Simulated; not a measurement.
# V2P2, PBE +U: a self-consistent calculation at fixed positions

Program: an electronic-structure code (development build), plane waves with its own PAW datasets. The cell is a known structure type with other elements put in, at an estimated volume. It was generated, and needn't be a real material.

## Input

Lengths are in Å, energies in eV and positions fractional. Keys for the starting density, mixing and convergence are left out.

```yaml
crystal:
  lattice:
    - [5.15308767, 2.57654384, 2.57654384]
    - [2.57654384, 5.15308767, 2.57654384]
    - [2.57654384, 2.57654384, 5.15308767]
  atoms:
    - { symbol: V, position: [0.0, 0.0, 0.0], spin: 2.0 }
    - { symbol: V, position: [0.5, 0.5, 0.5], spin: -2.0 }
    - { symbol: P, position: [0.25, 0.25, 0.25] }
    - { symbol: P, position: [0.75, 0.75, 0.75] }
kpoints:
  mp_grid: { grid: [6, 6, 6], shift: [0.5, 0.5, 0.5] }
magnetization:
  spin_polarized: true
scf:
  occupations: { method: fermi_dirac }
hamiltonian:
  pseudopotentials: { kind: paw }
  xc: pbe
  hubbard:
    projectors: all-electron-ortho-atomic
    sites: [{ species: V, l: d, u_eff: 5.15 }]
basis:
  ecutwfc: 420
```

## Result

- Free energy: -7330.4861 eV per cell, -1832.6215 eV per atom (its zero depends on the PAW datasets)
- Energy extrapolated to zero smearing: -7330.4604 eV per cell
- Valence electrons: 36
- k-points at the start of the run: 108 (the crystal's symmetry wasn't imposed)
- Spin: collinear
- Total spin moment of the cell: about 0.8 μB

Electrons near each atom are the smooth valence density's integral over a sphere (radii in Å: V 1.40, P 1.39). The spheres may overlap, only waves up to 11 Å⁻¹ are summed, and the values aren't ionic charges. The spin moments are the program's own, from other spheres that don't overlap.

| Atom | Electrons | Spin moment, μB |
|---|---|---|
| V 1 | 12.01 | 2.56 |
| V 2 | 11.93 | -2.21 |
| P 3 | 4.65 | 0.08 |
| P 4 | 4.65 | 0.08 |

Long-wave Fourier components of the smooth valence density, as the integral over the cell of the density times exp(-iG·r), in electrons:

| h k l | d, Å | Re | Im |
|---|---|---|---|
| 1 1 1 | 5.950 | 0.05 | 0.00 |
| 0 0 1 | 3.107 | 0.05 | 0.00 |
| 0 1 0 | 3.107 | 0.05 | 0.00 |
| 1 0 0 | 3.107 | 0.05 | 0.00 |
| 2 2 2 | 2.975 | 13.0 | 0.00 |
| 0 1 1 | 2.975 | 13.0 | 0.00 |
| 1 0 1 | 2.975 | 13.0 | 0.00 |
| 1 1 0 | 2.975 | 13.0 | 0.00 |
| 1 1 2 | 2.576 | 17.2 | 0.00 |
| 1 2 1 | 2.576 | 17.0 | 0.00 |
| 2 1 1 | 2.576 | 17.2 | 0.00 |
| 2 2 1 | 2.364 | 0.14 | 0.00 |
| 1 2 2 | 2.364 | 0.14 | 0.00 |
| 2 1 2 | 2.364 | 0.03 | 0.00 |

This state isn't known to be the ground state.
